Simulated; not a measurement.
# Ba3Dy4O9, BLYP +U: a self-consistent calculation at fixed positions

Program: an electronic-structure code (development build), plane waves with its own PAW datasets. The cell is strained, with displaced atoms. It was generated, and needn't be a real material.

## Input

Lengths are in Å, energies in eV and positions fractional. Keys for the starting density, mixing and convergence are left out.

```yaml
crystal:
  lattice:
    - [6.063812, 0.021895, -0.063742]
    - [-3.012944, 5.337093, -0.074925]
    - [-3.11323, 1.602172, 8.397826]
  atoms:
    - { symbol: Ba, position: [0.997547, 0.99667, 0.998133] }
    - { symbol: Ba, position: [0.14297, 0.831354, 0.49496] }
    - { symbol: Ba, position: [0.579081, 0.445476, 0.715173] }
    - { symbol: Dy, position: [0.411645, 0.567109, 0.287304] }
    - { symbol: Dy, position: [0.879132, 0.149518, 0.595403] }
    - { symbol: Dy, position: [0.727537, 0.266165, 0.203139] }
    - { symbol: Dy, position: [0.285784, 0.677521, 0.890785] }
    - { symbol: O, position: [0.140699, 0.419427, 0.726144] }
    - { symbol: O, position: [0.584598, 0.01264, 0.73314] }
    - { symbol: O, position: [0.997905, 0.835048, 0.74239] }
    - { symbol: O, position: [0.104502, 0.267332, 0.401974] }
    - { symbol: O, position: [0.727325, 0.437406, 0.395518] }
    - { symbol: O, position: [0.554484, 0.906875, 0.400199] }
    - { symbol: O, position: [0.036206, 0.406556, 0.082179] }
    - { symbol: O, position: [0.577812, 0.559261, 0.080236] }
    - { symbol: O, position: [0.446529, 0.93944, 0.082645] }
  symmetry: { detect: false, time_reversal: true }
kpoints:
  mp_grid: { grid: [4, 4, 2], shift: [0.5, 0.0, 0.5] }
magnetization:
  spin_polarized: true
scf:
  occupations: { method: fermi_dirac }
  lower_state_search: "off"
hamiltonian:
  pseudopotentials: { kind: paw }
  xc: blyp
  hubbard:
    projectors: all-electron-ortho-atomic
    sites: [{ species: Dy, l: f, u_eff: 2.93 }]
basis:
  ecutwfc: 420
```

## Result

- Free energy: -65564.6924 eV per cell, -4097.7933 eV per atom (its zero depends on the PAW datasets)
- Energy extrapolated to zero smearing: -65564.6924 eV per cell
- Valence electrons: 164
- k-points at the start of the run: 16
- Spin: collinear
- Total spin moment of the cell: about 0.0 μB

Electrons near each atom are the smooth valence density's integral over a sphere (radii in Å: Ba 1.40, Dy 1.40, O 0.95). The spheres may overlap, only waves up to 11 Å⁻¹ are summed, and the values aren't ionic charges. The spin moments are the program's own, from other spheres that don't overlap.

| Atom | Electrons | Spin moment, μB |
|---|---|---|
| Ba 1 | 7.40 | 0.00 |
| Ba 2 | 7.46 | 0.00 |
| Ba 3 | 7.42 | 0.00 |
| Dy 4 | 17.94 | 4.87 |
| Dy 5 | 18.17 | -4.78 |
| Dy 6 | 18.00 | -4.87 |
| Dy 7 | 17.97 | 4.84 |
| O 8 | 5.80 | 0.00 |
| O 9 | 5.67 | 0.00 |
| O 10 | 5.73 | 0.01 |
| O 11 | 5.71 | 0.00 |
| O 12 | 5.71 | 0.00 |
| O 13 | 5.67 | -0.01 |
| O 14 | 5.69 | 0.00 |
| O 15 | 5.70 | 0.01 |
| O 16 | 5.68 | 0.01 |

Long-wave Fourier components of the smooth valence density, as the integral over the cell of the density times exp(-iG·r), in electrons:

| h k l | d, Å | Re | Im |
|---|---|---|---|
| 0 0 1 | 8.395 | -2.38 | -7.00 |
| 0 1 0 | 5.271 | -12.8 | -6.42 |
| 1 -1 -1 | 5.146 | -7.31 | -5.08 |
| 1 0 0 | 5.136 | -5.31 | 3.18 |
| 1 0 -1 | 4.943 | -20.9 | -35.7 |
| 1 -1 0 | 4.856 | -22.1 | 35.8 |
| 0 1 1 | 4.851 | -21.7 | 33.3 |
| 0 0 2 | 4.198 | -14.0 | -4.38 |
| 0 1 -1 | 4.158 | 2.92 | -1.91 |
| 1 -1 -2 | 4.033 | 5.45 | -5.01 |
| 1 0 1 | 3.976 | 1.54 | 8.10 |
| 1 0 -2 | 3.718 | -9.95 | 5.14 |
| 1 -1 1 | 3.641 | -9.72 | -3.50 |
| 0 1 2 | 3.595 | -10.3 | -6.19 |

This state isn't known to be the ground state. An open f shell has many self-consistent states, and a run often ends in a higher one.
